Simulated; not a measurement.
# Na4Cl8Y2, r2SCAN: a self-consistent calculation at fixed positions

Program: an electronic-structure code (development build), plane waves with its own PAW datasets. The cell is a known structure type with other elements put in, at an estimated volume. It was generated, and needn't be a real material.

## Input

Lengths are in Å, energies in eV and positions fractional. Keys for the starting density, mixing and convergence are left out.

```yaml
crystal:
  lattice:
    - [4.120675, 0.0, 0.0]
    - [0.0, 12.119848, 0.0]
    - [-0.313095, 0.0, 7.273017]
  atoms:
    - { symbol: Na, position: [0.5153, 0.179, 0.4035] }
    - { symbol: Na, position: [0.4847, 0.679, 0.0965] }
    - { symbol: Na, position: [0.4847, 0.821, 0.5965] }
    - { symbol: Na, position: [0.5153, 0.321, 0.9035] }
    - { symbol: Cl, position: [0.0064, 0.1963, 0.121] }
    - { symbol: Cl, position: [0.9936, 0.6963, 0.379] }
    - { symbol: Cl, position: [0.9936, 0.8037, 0.879] }
    - { symbol: Cl, position: [0.0064, 0.3037, 0.621] }
    - { symbol: "Y", position: [0.0, 0.0, 0.0] }
    - { symbol: "Y", position: [0.0, 0.5, 0.5] }
    - { symbol: Cl, position: [0.4433, 0.9528, 0.2479] }
    - { symbol: Cl, position: [0.5567, 0.4528, 0.2521] }
    - { symbol: Cl, position: [0.5567, 0.0472, 0.7521] }
    - { symbol: Cl, position: [0.4433, 0.5472, 0.7479] }
kpoints:
  mp_grid: { grid: [5, 2, 3], shift: [0.0, 0.5, 0.5] }
magnetization:
  spin_polarized: false
scf:
  occupations: { method: methfessel_paxton, width: 0.0296 }
  lower_state_search: "off"
hamiltonian:
  pseudopotentials: { kind: paw }
  xc: r2scan
total_charge: 1
basis:
  ecutwfc: 500
```

## Result

- Free energy: -22377.2743 eV per cell, -1598.3767 eV per atom (its zero depends on the PAW datasets)
- Energy extrapolated to zero smearing: -22377.2748 eV per cell
- Valence electrons: 113
- k-points at the start of the run: 8
- Spin: not polarised

Electrons near each atom are the smooth valence density's integral over a sphere (radii in Å: Na 1.40, Cl 1.28, Y 1.40). The spheres may overlap, only waves up to 11 Å⁻¹ are summed, and the values aren't ionic charges.

| Atom | Electrons |
|---|---|
| Na 1 | 8.14 |
| Na 2 | 8.14 |
| Na 3 | 8.14 |
| Na 4 | 8.14 |
| Cl 5 | 6.27 |
| Cl 6 | 6.27 |
| Cl 7 | 6.27 |
| Cl 8 | 6.27 |
| Y 9 | 8.85 |
| Y 10 | 8.85 |
| Cl 11 | 6.25 |
| Cl 12 | 6.25 |
| Cl 13 | 6.25 |
| Cl 14 | 6.25 |

Long-wave Fourier components of the smooth valence density, as its integral over the cell times exp(-iG·r), in electrons:

| h k l | d, Å | Re | Im |
|---|---|---|---|
| 0 1 1 | 6.236 | 12.1 | 0.00 |
| 0 1 -1 | 6.236 | 12.1 | 0.00 |
| 0 2 0 | 6.060 | -1.73 | 0.00 |
| 0 2 1 | 4.656 | -10.8 | 0.00 |
| 0 2 -1 | 4.656 | 10.8 | 0.00 |
| 1 0 0 | 4.117 | -14.1 | 0.00 |
| 1 1 0 | 3.898 | 3.75 | 0.00 |
| 1 -1 0 | 3.898 | -3.75 | 0.00 |
| 0 0 2 | 3.636 | 5.57 | 0.00 |
| 0 3 1 | 3.532 | 24.2 | 0.00 |
| 0 3 -1 | 3.532 | 24.2 | 0.00 |
| 1 1 -1 | 3.495 | 31.3 | 0.00 |
| 1 -1 -1 | 3.495 | 31.3 | 0.00 |
| 0 1 2 | 3.483 | 7.76 | 0.00 |

This state isn't known to be the ground state.
